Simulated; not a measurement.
# Nd2Pd2P2, PBE: a self-consistent calculation at fixed positions

Program: an electronic-structure code (development build), plane waves with its own PAW datasets. The cell is strained, with displaced atoms. It was generated, and needn't be a real material.

## Input

Lengths are in Å, energies in eV and positions fractional. Keys for the starting density, mixing and convergence are left out.

```yaml
crystal:
  lattice:
    - [2.138949, 3.692558, -0.019159]
    - [-2.137109, 3.691495, -0.001651]
    - [-0.031856, -0.021862, 7.797773]
  atoms:
    - { symbol: Nd, position: [0.991682, 0.025355, 0.496555] }
    - { symbol: Nd, position: [0.03448, 0.002064, 0.981015] }
    - { symbol: Pd, position: [0.701058, 0.648399, 0.746177] }
    - { symbol: Pd, position: [0.362714, 0.317767, 0.262924] }
    - { symbol: P, position: [0.360131, 0.326188, 0.764092] }
    - { symbol: P, position: [0.698808, 0.6661, 0.230255] }
kpoints:
  mp_grid: { grid: [5, 5, 3], shift: [0.5, 0.5, 0.5] }
magnetization:
  spin_polarized: false
scf:
  occupations: { method: fermi_dirac }
  lower_state_search: "off"
hamiltonian:
  pseudopotentials: { kind: paw }
  xc: pbe
basis:
  ecutwfc: 420
```

## Result

- Free energy: -30123.1093 eV per cell, -5020.5182 eV per atom (its zero depends on the PAW datasets)
- Energy extrapolated to zero smearing: -30122.4872 eV per cell
- Valence electrons: 74
- k-points at the start of the run: 38
- Spin: not polarised

Electrons near each atom are the smooth valence density's integral over a sphere (radii in Å: Nd 1.40, Pd 1.40, P 1.39). The spheres may overlap, only waves up to 11 Å⁻¹ are summed, and the values aren't ionic charges.

| Atom | Electrons |
|---|---|
| Nd 1 | 11.51 |
| Nd 2 | 11.53 |
| Pd 3 | 17.49 |
| Pd 4 | 17.44 |
| P 5 | 4.71 |
| P 6 | 4.63 |

Long-wave Fourier components of the smooth valence density, as its integral over the cell times exp(-iG·r), in electrons:

| h k l | d, Å | Re | Im |
|---|---|---|---|
| 0 0 1 | 7.798 | -0.91 | 1.25 |
| 0 0 2 | 3.899 | -15.8 | 3.82 |
| 1 0 0 | 3.701 | 0.91 | 1.75 |
| 0 1 0 | 3.700 | 0.24 | -2.96 |
| 1 1 0 | 3.692 | -0.15 | -1.02 |
| 1 0 -1 | 3.356 | 17.9 | -5.75 |
| 0 1 1 | 3.348 | -17.3 | 0.34 |
| 1 1 -1 | 3.344 | -18.0 | -0.85 |
| 0 1 -1 | 3.337 | 18.1 | 3.35 |
| 1 0 1 | 3.331 | -17.2 | 2.97 |
| 1 1 1 | 3.330 | 18.2 | -2.35 |
| 1 0 -2 | 2.698 | 19.7 | -3.80 |
| 0 1 2 | 2.689 | 25.4 | 1.35 |
| 1 1 -2 | 2.688 | 25.0 | -4.19 |

This state isn't known to be the ground state.
